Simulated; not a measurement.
# Cr2As2O6, a composed functional +U: a self-consistent calculation at fixed positions

Program: an electronic-structure code (development build), plane waves with its own PAW datasets. The cell is a known structure type with other elements put in, at an estimated volume. It was generated, and needn't be a real material.

## Input

Lengths are in Å, energies in eV and positions fractional. Keys for the starting density, mixing and convergence are left out.

```yaml
crystal:
  lattice:
    - [5.23913701, 0.0, 0.0]
    - [-2.619568, 4.53722818, 0.0]
    - [0.0, -3.02481508, 5.60536368]
  atoms:
    - { symbol: Cr, position: [0.0, 0.0, 0.0] }
    - { symbol: Cr, position: [0.5, 0.0, 0.5] }
    - { symbol: As, position: [0.25, 0.5, 0.75] }
    - { symbol: As, position: [0.75, 0.5, 0.25] }
    - { symbol: O, position: [0.5266, 0.5, 0.75] }
    - { symbol: O, position: [0.25, 0.7766, 0.75] }
    - { symbol: O, position: [0.9734, 0.2234, 0.75] }
    - { symbol: O, position: [0.4734, 0.5, 0.25] }
    - { symbol: O, position: [0.75, 0.2234, 0.25] }
    - { symbol: O, position: [0.0266, 0.7766, 0.25] }
kpoints:
  mp_grid: { grid: [4, 5, 3], shift: [0.5, 0.5, 0.0] }
magnetization:
  spin_polarized: false
scf:
  occupations: { method: fermi_dirac }
  lower_state_search: "off"
hamiltonian:
  pseudopotentials: { kind: paw }
  xc: { exchange: { slater: 0.68, rpbe: 0.32 }, correlation: pbe }
  hubbard:
    projectors: all-electron-ortho-atomic
    sites: [{ species: Cr, l: d, u_eff: 2.62 }]
basis:
  ecutwfc: 420
```

## Result

- Free energy: -19502.6299 eV per cell, -1950.2630 eV per atom (its zero depends on the PAW datasets)
- Energy extrapolated to zero smearing: -19502.4980 eV per cell
- Valence electrons: 94
- k-points at the start of the run: 30
- Spin: not polarised

Electrons near each atom are the smooth valence density's integral over a sphere (radii in Å: Cr 1.40, As 1.40, O 0.95). The spheres may overlap, only waves up to 11 Å⁻¹ are summed, and the values aren't ionic charges.

| Atom | Electrons |
|---|---|
| Cr 1 | 12.84 |
| Cr 2 | 12.84 |
| As 3 | 19.44 |
| As 4 | 19.44 |
| O 5 | 6.09 |
| O 6 | 6.09 |
| O 7 | 6.09 |
| O 8 | 6.09 |
| O 9 | 6.09 |
| O 10 | 6.09 |

Eigenvalues of the Hubbard occupation matrices (for one spin):

- Cr 1 3d: 0.08 0.08 0.35 0.98 0.98
- Cr 2 3d: 0.08 0.08 0.35 0.98 0.98

Long-wave Fourier components of the smooth valence density, as its integral over the cell times exp(-iG·r), in electrons:

| h k l | d, Å | Re | Im |
|---|---|---|---|
| 0 1 0 | 3.993 | -7.81 | 0.00 |
| 1 0 -1 | 3.993 | -7.81 | 0.00 |
| 1 -1 1 | 3.993 | -7.81 | 0.00 |
| 0 1 -2 | 3.084 | 45.2 | 0.00 |
| 1 0 1 | 3.084 | 45.2 | 0.00 |
| 1 -1 -1 | 3.084 | 45.2 | 0.00 |
| 0 0 2 | 2.803 | -26.5 | 0.00 |
| 1 1 -1 | 2.620 | 24.4 | 0.00 |
| 1 -2 1 | 2.620 | 24.4 | 0.00 |
| 2 -1 0 | 2.620 | 24.4 | 0.00 |
| 2 -1 1 | 2.373 | -16.9 | 0.00 |
| 1 1 0 | 2.373 | 16.9 | 0.00 |
| 1 1 -2 | 2.373 | -16.9 | 0.00 |
| 1 -2 0 | 2.373 | -16.9 | 0.00 |

This state isn't known to be the ground state.
